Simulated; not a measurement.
# F4ClCd2Dy, PBE +U: a self-consistent calculation at fixed positions

Program: an electronic-structure code (development build), plane waves with its own PAW datasets. The cell is a crystal's, with a point defect. It was generated, and needn't be a real material.

## Input

Lengths are in Å, energies in eV and positions fractional. Keys for the starting density, mixing and convergence are left out.

```yaml
crystal:
  lattice:
    - [3.935886, -0.051682, 0.034592]
    - [-0.051682, 3.589978, -0.059431]
    - [0.07979, -0.137085, 8.625917]
  atoms:
    - { symbol: F, position: [0.485807, 0.003941, 0.849419] }
    - { symbol: F, position: [0.023153, 0.511059, 0.839796] }
    - { symbol: Cl, position: [0.515125, 0.990759, 0.156893] }
    - { symbol: F, position: [0.029044, 0.503491, 0.160534] }
    - { symbol: F, position: [0.980751, 0.008454, 0.50011] }
    - { symbol: Cd, position: [0.511988, 0.519488, 0.72663] }
    - { symbol: Cd, position: [0.498835, 0.50158, 0.276322] }
    - { symbol: Dy, position: [0.999047, 0.990283, 0.999319] }
kpoints:
  mp_grid: { grid: [5, 5, 2], shift: [0.0, 0.0, 0.5] }
magnetization:
  spin_polarized: true
scf:
  occupations: { method: fermi_dirac }
hamiltonian:
  pseudopotentials: { kind: paw }
  xc: pbe
  hubbard: { projectors: atomic, sites: [{ species: Dy, l: f, u_eff: 7.04 }] }
basis:
  ecutwfc: 420
```

## Result

- Free energy: -31424.9378 eV per cell, -3928.1172 eV per atom (its zero depends on the PAW datasets)
- Energy extrapolated to zero smearing: -31424.9132 eV per cell
- Valence electrons: 95
- k-points at the start of the run: 25
- Spin: collinear
- Total spin moment of the cell: about 4.1 μB

Electrons near each atom are the smooth valence density's integral over a sphere (radii in Å: F 0.96, Cl 1.28, Cd 1.40, Dy 1.40). The spheres may overlap, only waves up to 11 Å⁻¹ are summed, and the values aren't ionic charges. The spin moments are the program's own, from other spheres that don't overlap.

| Atom | Electrons | Spin moment, μB |
|---|---|---|
| F 1 | 6.81 | 0.00 |
| F 2 | 6.80 | 0.00 |
| Cl 3 | 7.08 | -0.01 |
| F 4 | 6.82 | 0.00 |
| F 5 | 6.56 | 0.00 |
| Cd 6 | 18.80 | 0.00 |
| Cd 7 | 19.37 | 0.00 |
| Dy 8 | 18.49 | 3.92 |

Eigenvalues of the Hubbard occupation matrices (spin up; spin down):

- Dy 8 4f: 0.99 0.99 0.99 1.00 1.00 1.00 1.00; 0.01 0.01 0.01 0.02 0.97 0.98 0.98

Long-wave Fourier components of the smooth valence density, as its integral over the cell times exp(-iG·r), in electrons:

| h k l | d, Å | Re | Im |
|---|---|---|---|
| 0 0 1 | 8.621 | 20.5 | 0.32 |
| 0 0 2 | 4.311 | -17.8 | 1.90 |
| 1 0 0 | 3.934 | -8.45 | -0.17 |
| 1 0 1 | 3.603 | 12.8 | -3.01 |
| 0 1 0 | 3.588 | -10.8 | 3.16 |
| 1 0 -1 | 3.556 | 13.9 | -0.76 |
| 0 1 -1 | 3.351 | 13.4 | -0.19 |
| 0 1 1 | 3.275 | 10.2 | 2.62 |
| 1 0 2 | 2.931 | 42.7 | -1.63 |
| 1 0 -2 | 2.881 | 40.4 | 2.94 |
| 0 0 3 | 2.874 | -0.29 | 0.82 |
| 0 1 -2 | 2.802 | 43.1 | -3.05 |
| 0 1 2 | 2.715 | 43.1 | 0.37 |
| 1 -1 0 | 2.687 | 23.4 | 2.13 |

This state isn't known to be the ground state. An open f shell has many self-consistent states, and a run often ends in a higher one.
